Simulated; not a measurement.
# Ag2Te4Ni4, HSE06: a self-consistent calculation at fixed positions

Program: an electronic-structure code (development build), plane waves with its own PAW datasets. The cell is a known structure type with other elements put in, at an estimated volume. It was generated, and needn't be a real material.

## Input

Lengths are in Å, energies in eV and positions fractional. Keys for the starting density, mixing and convergence are left out.

```yaml
crystal:
  lattice:
    - [7.576166, 0.0, 0.0]
    - [0.0, 7.576166, 0.0]
    - [0.0, 0.0, 3.817242]
  atoms:
    - { symbol: Ag, position: [0.0, 0.0, 0.0] }
    - { symbol: Ag, position: [0.5, 0.5, 0.0] }
    - { symbol: Te, position: [0.17621, 0.67621, 0.5] }
    - { symbol: Te, position: [0.32379, 0.17621, 0.5] }
    - { symbol: Te, position: [0.82379, 0.32379, 0.5] }
    - { symbol: Te, position: [0.67621, 0.82379, 0.5] }
    - { symbol: Ni, position: [0.3815, 0.8815, 0.0] }
    - { symbol: Ni, position: [0.1185, 0.3815, 0.0] }
    - { symbol: Ni, position: [0.6185, 0.1185, 0.0] }
    - { symbol: Ni, position: [0.8815, 0.6185, 0.0] }
kpoints:
  mp_grid: { grid: [1, 1, 3], shift: [0, 0, 0] }
magnetization:
  spin_polarized: false
scf:
  occupations: { method: fermi_dirac }
hamiltonian:
  pseudopotentials: { kind: paw }
  xc: hse06
basis:
  ecutwfc: 420
```

## Result

The hybrid ran on the mesh above. Its free energy and density were then corrected to a 3×3×5 mesh, by adding the change that a PBE run showed between the two meshes.

- Free energy: -66472.8911 eV per cell, -6647.2891 eV per atom (its zero depends on the PAW datasets)
- Valence electrons: 174
- k-points at the start of the run: 2
- Spin: not polarised

Electrons near each atom are the smooth valence density's integral over a sphere (radii in Å: Ag 1.40, Te 1.40, Ni 1.38). The spheres may overlap, only waves up to 11 Å⁻¹ are summed, and the values aren't ionic charges.

| Atom | Electrons |
|---|---|
| Ag 1 | 17.88 |
| Ag 2 | 17.88 |
| Te 3 | 13.90 |
| Te 4 | 13.90 |
| Te 5 | 13.90 |
| Te 6 | 13.90 |
| Ni 7 | 17.31 |
| Ni 8 | 17.31 |
| Ni 9 | 17.31 |
| Ni 10 | 17.31 |

Long-wave Fourier components of the smooth valence density, as its integral over the cell times exp(-iG·r), in electrons:

| h k l | d, Å | Re | Im |
|---|---|---|---|
| 1 1 0 | 5.357 | -12.9 | 0.00 |
| 1 -1 0 | 5.357 | -12.9 | 0.00 |
| 0 0 1 | 3.817 | 44.5 | 0.00 |
| 0 2 0 | 3.788 | 7.27 | 0.00 |
| 2 0 0 | 3.788 | 7.27 | 0.00 |
| 1 2 0 | 3.388 | 9.42 | 0.00 |
| 1 -2 0 | 3.388 | -9.42 | 0.00 |
| 2 1 0 | 3.388 | -9.42 | 0.00 |
| 2 -1 0 | 3.388 | 9.42 | 0.00 |
| 1 1 1 | 3.109 | 3.55 | 0.00 |
| 1 1 -1 | 3.109 | 3.55 | 0.00 |
| 1 -1 1 | 3.109 | 3.55 | 0.00 |
| 1 -1 -1 | 3.109 | 3.55 | 0.00 |
| 0 2 1 | 2.689 | 47.7 | 0.00 |

This state isn't known to be the ground state.
